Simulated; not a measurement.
# Pd3Be, PBE with spin-orbit coupling: a self-consistent calculation at fixed positions

Program: an electronic-structure code (development build), plane waves with its own PAW datasets. The cell is a known structure type with other elements put in, then strained and with its atoms displaced. It was generated, and needn't be a real material.

## Input

Lengths are in Å, energies in eV and positions fractional. Keys for the starting density, mixing and convergence are left out.

```yaml
crystal:
  lattice:
    - [3.838709, -0.064487, 0.001485]
    - [-0.064487, 3.733398, 0.046485]
    - [0.001485, 0.046485, 3.555402]
  atoms:
    - { symbol: Pd, position: [0.026023, 0.443647, 0.529227], spin: 1, spin_axis: [0.00042, 0.01307, 0.99991] }
    - { symbol: Pd, position: [0.504719, 0.939534, 0.441585], spin: 1, spin_axis: [0.00042, 0.01307, 0.99991] }
    - { symbol: Pd, position: [0.488858, 0.434344, 0.018131], spin: 1, spin_axis: [0.00042, 0.01307, 0.99991] }
    - { symbol: Be, position: [0.000191, 0.072978, 0.024282] }
kpoints:
  mp_grid: { grid: [5, 5, 5], shift: [0.0, 0.0, 0.5] }
magnetization:
  noncollinear: true
  spin_orbit: true
scf:
  occupations: { method: cold, width: 0.2518 }
hamiltonian:
  pseudopotentials: { kind: paw_fr }
  xc: pbe
basis:
  ecutwfc: 420
```

## Result

- Free energy: -21017.0672 eV per cell, -5254.2668 eV per atom (its zero depends on the PAW datasets)
- Energy extrapolated to zero smearing: -21017.0687 eV per cell
- Valence electrons: 56
- k-points at the start of the run: 125
- Spin: spinor wavefunctions, with every site's spin moment under 0.01 μB

Electrons near each atom are the smooth valence density's integral over a sphere (radii in Å: Pd 1.40, Be 1.31). The spheres may overlap, only waves up to 11 Å⁻¹ are summed, and the values aren't ionic charges.

| Atom | Electrons |
|---|---|
| Pd 1 | 17.67 |
| Pd 2 | 17.68 |
| Pd 3 | 17.80 |
| Be 4 | 2.24 |

Long-wave Fourier components of the smooth valence density, as its integral over the cell times exp(-iG·r), in electrons:

| h k l | d, Å | Re | Im |
|---|---|---|---|
| 1 0 0 | 3.837 | -12.9 | -2.78 |
| 0 1 0 | 3.731 | -11.6 | -5.54 |
| 0 0 1 | 3.554 | -11.3 | -3.93 |
| 1 -1 0 | 2.722 | -8.69 | 6.20 |
| 1 1 0 | 2.630 | -10.5 | -0.93 |
| 1 0 1 | 2.610 | -9.92 | 7.29 |
| 0 1 1 | 2.607 | -6.98 | -8.52 |
| 1 0 -1 | 2.606 | -10.6 | -6.02 |
| 0 1 -1 | 2.541 | -9.81 | -0.15 |
| 1 -1 -1 | 2.179 | 22.0 | -10.4 |
| 1 -1 1 | 2.143 | 21.7 | -9.14 |
| 1 1 1 | 2.134 | 21.8 | 8.22 |
| 1 1 -1 | 2.095 | 21.8 | 7.14 |
| 2 0 0 | 1.919 | 20.3 | -1.67 |

This state isn't known to be the ground state.
